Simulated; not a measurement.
# BBi, a composed functional: a self-consistent calculation at fixed positions

Program: an electronic-structure code (development build), plane waves with its own PAW datasets. The cell is a known structure type with other elements put in, at an estimated volume. It was generated, and needn't be a real material.

## Input

Lengths are in Å, energies in eV and positions fractional. Keys for the starting density, mixing and convergence are left out.

```yaml
crystal:
  lattice:
    - [0.0, 2.719878, 2.719878]
    - [2.719878, 0.0, 2.719878]
    - [2.719878, 2.719878, 0.0]
  atoms:
    - { symbol: B, position: [0.0, 0.0, 0.0] }
    - { symbol: Bi, position: [0.25, 0.25, 0.25] }
kpoints:
  mp_grid: { grid: [4, 4, 4], shift: [0, 0, 0] }
magnetization:
  spin_polarized: false
scf:
  occupations: { method: fermi_dirac, width: 0.0145 }
hamiltonian:
  pseudopotentials: { kind: paw }
  xc:
    exchange: pbe
    correlation: pbe
    exx: { coeff: 0.448, omega: 0.119 }
basis:
  ecutwfc: 420
```

## Result

The hybrid ran on the mesh above. Its free energy and density were then corrected to a 6×6×6 mesh, by adding the change that a PBE run showed between the two meshes.

- Free energy: -12558.0015 eV per cell, -6279.0007 eV per atom (its zero depends on the PAW datasets)
- Valence electrons: 18
- k-points at the start of the run: 8
- Spin: not polarised

Electrons near each atom are the smooth valence density's integral over a sphere (radii in Å: B 1.15, Bi 1.40). The spheres may overlap, only waves up to 11 Å⁻¹ are summed, and the values aren't ionic charges.

| Atom | Electrons |
|---|---|
| B 1 | 2.70 |
| Bi 2 | 13.07 |

Long-wave Fourier components of the smooth valence density, as its integral over the cell times exp(-iG·r), in electrons:

| h k l | d, Å | Re | Im |
|---|---|---|---|
| 0 0 1 | 3.141 | 1.53 | -8.29 |
| 0 1 0 | 3.141 | 1.53 | -8.29 |
| 1 0 0 | 3.141 | 1.53 | -8.29 |
| 1 1 1 | 3.141 | 1.53 | 8.29 |
| 0 1 1 | 2.720 | -5.94 | 0.00 |
| 1 0 1 | 2.720 | -5.94 | 0.00 |
| 1 1 0 | 2.720 | -5.94 | 0.00 |
| 0 1 -1 | 1.923 | 4.37 | 0.00 |
| 1 0 -1 | 1.923 | 4.37 | 0.00 |
| 1 1 2 | 1.923 | 4.37 | 0.00 |
| 1 -1 0 | 1.923 | 4.37 | 0.00 |
| 1 2 1 | 1.923 | 4.37 | 0.00 |
| 2 1 1 | 1.923 | 4.37 | 0.00 |
| 0 1 2 | 1.640 | 0.05 | 2.78 |

This state isn't known to be the ground state.
